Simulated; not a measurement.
# TeO, LDA: a self-consistent calculation at fixed positions

Program: an electronic-structure code (development build), plane waves with its own PAW datasets. The system is an isolated atom, molecule or cluster in a periodic box.

## Input

Lengths are in Å, energies in eV and positions fractional. Keys for the starting density, mixing and convergence are left out.

```yaml
crystal:
  lattice:
    - [10.685299, 0.0, 0.0]
    - [0.0, 13.320308, 0.0]
    - [0.0, 0.0, 11.327293]
  atoms:
    - { symbol: Te, position: [0.347124, 0.973834, 0.419037] }
    - { symbol: O, position: [0.249915, 0.794737, 0.381606] }
kpoints:
  mp_grid: { grid: [1, 1, 1], shift: [0.0, 0.0, 0.0] }
magnetization:
  spin_polarized: false
scf:
  occupations: { method: fermi_dirac, width: 0.042 }
  lower_state_search: "off"
hamiltonian:
  pseudopotentials: { kind: paw }
  xc: lda
basis:
  ecutwfc: 420
```

## Result

- Free energy: -7374.3644 eV per cell, -3687.1822 eV per atom (its zero depends on the PAW datasets)
- Energy extrapolated to zero smearing: -7374.3062 eV per cell
- Valence electrons: 22
- k-points at the start of the run: 1
- Spin: not polarised

Electrons near each atom are the smooth valence density's integral over a sphere (radii in Å: Te 1.40, O 0.95). The spheres may overlap, only waves up to 11 Å⁻¹ are summed, and the values aren't ionic charges.

| Atom | Electrons |
|---|---|
| Te 1 | 13.72 |
| O 2 | 5.12 |

Long-wave Fourier components of the smooth valence density, as its integral over the cell times exp(-iG·r), in electrons:

| h k l | d, Å | Re | Im |
|---|---|---|---|
| 0 1 0 | 13.320 | 16.7 | 8.44 |
| 0 0 1 | 11.327 | -17.6 | -11.4 |
| 1 0 0 | 10.685 | -8.54 | -18.3 |
| 0 1 1 | 8.629 | -8.71 | -14.5 |
| 0 1 -1 | 8.629 | -18.8 | 1.79 |
| 1 1 0 | 8.335 | -0.49 | -14.8 |
| 1 -1 0 | 8.335 | -15.8 | -12.0 |
| 1 0 1 | 7.773 | -2.57 | 18.6 |
| 1 0 -1 | 7.773 | 16.8 | 10.6 |
| 1 1 1 | 6.713 | -6.10 | 11.3 |
| 1 1 -1 | 6.713 | 8.31 | 13.0 |
| 1 -1 1 | 6.713 | 6.63 | 18.3 |
| 1 -1 -1 | 6.713 | 18.5 | 1.34 |
| 0 2 0 | 6.660 | 8.25 | 7.63 |

This state isn't known to be the ground state.
